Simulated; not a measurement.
# Tl3AsS3, r2SCAN: a self-consistent calculation at fixed positions

Program: an electronic-structure code (development build), plane waves with its own PAW datasets. The cell matches entry 9011432 of the Crystallography Open Database, at 0.987 times its volume per atom.

## Input

Lengths are in Å, energies in eV and positions fractional. Keys for the starting density, mixing and convergence are left out.

```yaml
crystal:
  lattice:
    - [5.971298, 0.0, 0.0]
    - [-1.632884, 5.743696, 0.0]
    - [-1.632884, -2.161804, 5.321343]
  atoms:
    - { symbol: Tl, position: [0.9957, 0.9957, 0.6088] }
    - { symbol: Tl, position: [0.6088, 0.9957, 0.9957] }
    - { symbol: Tl, position: [0.9957, 0.6088, 0.9957] }
    - { symbol: As, position: [0.4458, 0.4458, 0.4458] }
    - { symbol: S, position: [0.431, 0.431, 0.067] }
    - { symbol: S, position: [0.067, 0.431, 0.431] }
    - { symbol: S, position: [0.431, 0.067, 0.431] }
kpoints:
  mp_grid: { grid: [4, 4, 4], shift: [0.5, 0.5, 0.5] }
magnetization:
  spin_polarized: false
scf:
  occupations: { method: fermi_dirac }
  lower_state_search: "off"
hamiltonian:
  pseudopotentials: { kind: paw }
  xc: r2scan
basis:
  ecutwfc: 500
```

## Result

- Free energy: -41960.4928 eV per cell, -5994.3561 eV per atom (its zero depends on the PAW datasets)
- Energy extrapolated to zero smearing: -41960.4926 eV per cell
- Valence electrons: 72
- k-points at the start of the run: 10
- Spin: not polarised

Electrons near each atom are the smooth valence density's integral over a sphere (radii in Å: Tl 1.40, As 1.40, S 1.32). The spheres may overlap, only waves up to 11 Å⁻¹ are summed, and the values aren't ionic charges.

| Atom | Electrons |
|---|---|
| Tl 1 | 11.18 |
| Tl 2 | 11.18 |
| Tl 3 | 11.18 |
| As 4 | 14.32 |
| S 5 | 5.34 |
| S 6 | 5.34 |
| S 7 | 5.34 |

Long-wave Fourier components of the smooth valence density, as its integral over the cell times exp(-iG·r), in electrons:

| h k l | d, Å | Re | Im |
|---|---|---|---|
| 0 0 1 | 5.321 | -3.74 | -3.00 |
| 1 0 0 | 5.321 | -3.74 | -3.00 |
| 0 1 0 | 5.321 | -3.74 | -3.00 |
| 1 0 -1 | 4.765 | 6.02 | 0.00 |
| 0 1 -1 | 4.765 | 6.02 | 0.00 |
| 1 -1 0 | 4.765 | 6.02 | 0.00 |
| 1 -1 -1 | 3.550 | -21.7 | -1.63 |
| 1 -1 1 | 3.550 | -21.7 | 1.63 |
| 1 1 -1 | 3.550 | -21.7 | 1.63 |
| 1 0 1 | 3.207 | -0.36 | 18.0 |
| 0 1 1 | 3.207 | -0.36 | 18.0 |
| 1 1 0 | 3.207 | -0.36 | 18.0 |
| 0 1 -2 | 2.847 | -8.47 | 10.2 |
| 1 0 -2 | 2.847 | -8.47 | 10.2 |

This state isn't known to be the ground state.
